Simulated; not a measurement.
# Ga8, RPBE with spin-orbit coupling: a self-consistent calculation at fixed positions

Program: an electronic-structure code (development build), plane waves with its own PAW datasets. The cell is a known structure type with other elements put in, then strained and with its atoms displaced. It was generated, and needn't be a real material.

## Input

Lengths are in Å, energies in eV and positions fractional. Keys for the starting density, mixing and convergence are left out.

```yaml
crystal:
  lattice:
    - [1.788576, 3.070535, -0.026892]
    - [-1.782625, 3.0671, 0.002663]
    - [-0.096526, -0.045687, 11.641701]
  atoms:
    - { symbol: Ga, position: [0.030131, 0.927183, 0.099754] }
    - { symbol: Ga, position: [0.000211, 0.970847, 0.60278] }
    - { symbol: Ga, position: [0.001229, 0.998385, 0.398948] }
    - { symbol: Ga, position: [0.028186, 0.046027, 0.901622] }
    - { symbol: Ga, position: [0.364053, 0.32186, 0.162626] }
    - { symbol: Ga, position: [0.674969, 0.587344, 0.65025] }
    - { symbol: Ga, position: [0.358497, 0.336346, 0.322543] }
    - { symbol: Ga, position: [0.655101, 0.706305, 0.836082] }
kpoints:
  mp_grid: { grid: [6, 6, 2], shift: [0.5, 0.0, 0.0] }
magnetization:
  noncollinear: true
  spin_orbit: true
scf:
  occupations: { method: fermi_dirac }
hamiltonian:
  pseudopotentials: { kind: paw_fr }
  xc: rpbe
basis:
  ecutwfc: 420
```

## Result

- Free energy: -30296.3842 eV per cell, -3787.0480 eV per atom (its zero depends on the PAW datasets)
- Energy extrapolated to zero smearing: -30296.3346 eV per cell
- Valence electrons: 104
- k-points at the start of the run: 36
- Spin: spinor wavefunctions, with every site's spin moment under 0.01 μB

Electrons near each atom are the smooth valence density's integral over a sphere (radii in Å: Ga 1.40). The spheres may overlap, only waves up to 11 Å⁻¹ are summed, and the values aren't ionic charges.

| Atom | Electrons |
|---|---|
| Ga 1 | 12.76 |
| Ga 2 | 12.91 |
| Ga 3 | 12.53 |
| Ga 4 | 12.69 |
| Ga 5 | 13.41 |
| Ga 6 | 13.04 |
| Ga 7 | 13.19 |
| Ga 8 | 12.83 |

Long-wave Fourier components of the smooth valence density, as its integral over the cell times exp(-iG·r), in electrons:

| h k l | d, Å | Re | Im |
|---|---|---|---|
| 0 0 1 | 11.640 | 0.39 | -1.03 |
| 0 0 2 | 5.820 | -7.41 | -2.11 |
| 0 0 3 | 3.880 | 0.39 | 4.96 |
| 1 0 0 | 3.089 | 15.3 | -1.75 |
| 0 1 0 | 3.084 | 16.1 | 0.67 |
| 1 1 0 | 3.069 | 21.9 | 0.93 |
| 1 0 -1 | 2.999 | 24.4 | -6.55 |
| 0 1 1 | 2.989 | -19.8 | 0.13 |
| 0 1 -1 | 2.974 | 24.7 | 1.17 |
| 1 1 -1 | 2.973 | -34.6 | -0.15 |
| 1 0 1 | 2.972 | -26.0 | -1.41 |
| 1 1 1 | 2.962 | 26.9 | -0.57 |
| 0 0 4 | 2.910 | -48.8 | -2.94 |
| 1 0 -2 | 2.749 | 19.3 | 0.22 |

This state isn't known to be the ground state.
